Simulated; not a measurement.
# Ru4Th2, PBE: a self-consistent calculation at fixed positions

Program: an electronic-structure code (development build), plane waves with its own PAW datasets. The cell matches entry 1537794 of the Crystallography Open Database, at 1.047 times its volume per atom.

## Input

Lengths are in Å, energies in eV and positions fractional. Keys for the starting density, mixing and convergence are left out.

```yaml
crystal:
  lattice:
    - [0.0, 3.885329, 3.885329]
    - [3.885329, 0.0, 3.885329]
    - [3.885329, 3.885329, 0.0]
  atoms:
    - { symbol: Ru, position: [0.625, 0.625, 0.625] }
    - { symbol: Ru, position: [0.125, 0.625, 0.625] }
    - { symbol: Ru, position: [0.625, 0.625, 0.125] }
    - { symbol: Ru, position: [0.625, 0.125, 0.625] }
    - { symbol: Th, position: [0.0, 0.0, 0.0] }
    - { symbol: Th, position: [0.25, 0.25, 0.25] }
kpoints:
  mp_grid: { grid: [4, 4, 4], shift: [0.0, 0.0, 0.0] }
magnetization:
  spin_polarized: false
scf:
  occupations: { method: fermi_dirac }
  lower_state_search: "off"
hamiltonian:
  pseudopotentials: { kind: paw }
  xc: pbe
basis:
  ecutwfc: 420
```

## Result

- Free energy: -49983.8471 eV per cell, -8330.6412 eV per atom (its zero depends on the PAW datasets)
- Energy extrapolated to zero smearing: -49983.7340 eV per cell
- Valence electrons: 88
- k-points at the start of the run: 8
- Spin: not polarised

Electrons near each atom are the smooth valence density's integral over a sphere (radii in Å: Ru 1.40, Th 1.40). The spheres may overlap, only waves up to 11 Å⁻¹ are summed, and the values aren't ionic charges.

| Atom | Electrons |
|---|---|
| Ru 1 | 15.15 |
| Ru 2 | 15.15 |
| Ru 3 | 15.15 |
| Ru 4 | 15.15 |
| Th 5 | 8.65 |
| Th 6 | 8.65 |

Long-wave Fourier components of the smooth valence density, as its integral over the cell times exp(-iG·r), in electrons:

| h k l | d, Å | Re | Im |
|---|---|---|---|
| 0 1 0 | 4.486 | -10.9 | 10.9 |
| 1 0 0 | 4.486 | -10.9 | 10.9 |
| 0 0 1 | 4.486 | -10.9 | 10.9 |
| 1 1 1 | 4.486 | -10.9 | -10.9 |
| 0 1 -1 | 2.747 | 6.12 | 0.00 |
| 1 0 -1 | 2.747 | 6.12 | 0.00 |
| 1 2 1 | 2.747 | 6.12 | 0.00 |
| 1 -1 0 | 2.747 | 6.12 | 0.00 |
| 2 1 1 | 2.747 | 6.12 | 0.00 |
| 1 1 2 | 2.747 | 6.12 | 0.00 |
| 1 2 0 | 2.343 | 12.3 | 12.3 |
| 1 -1 1 | 2.343 | 12.3 | -12.3 |
| 1 -1 -1 | 2.343 | 12.3 | 12.3 |
| 2 1 0 | 2.343 | 12.3 | 12.3 |

This state isn't known to be the ground state.
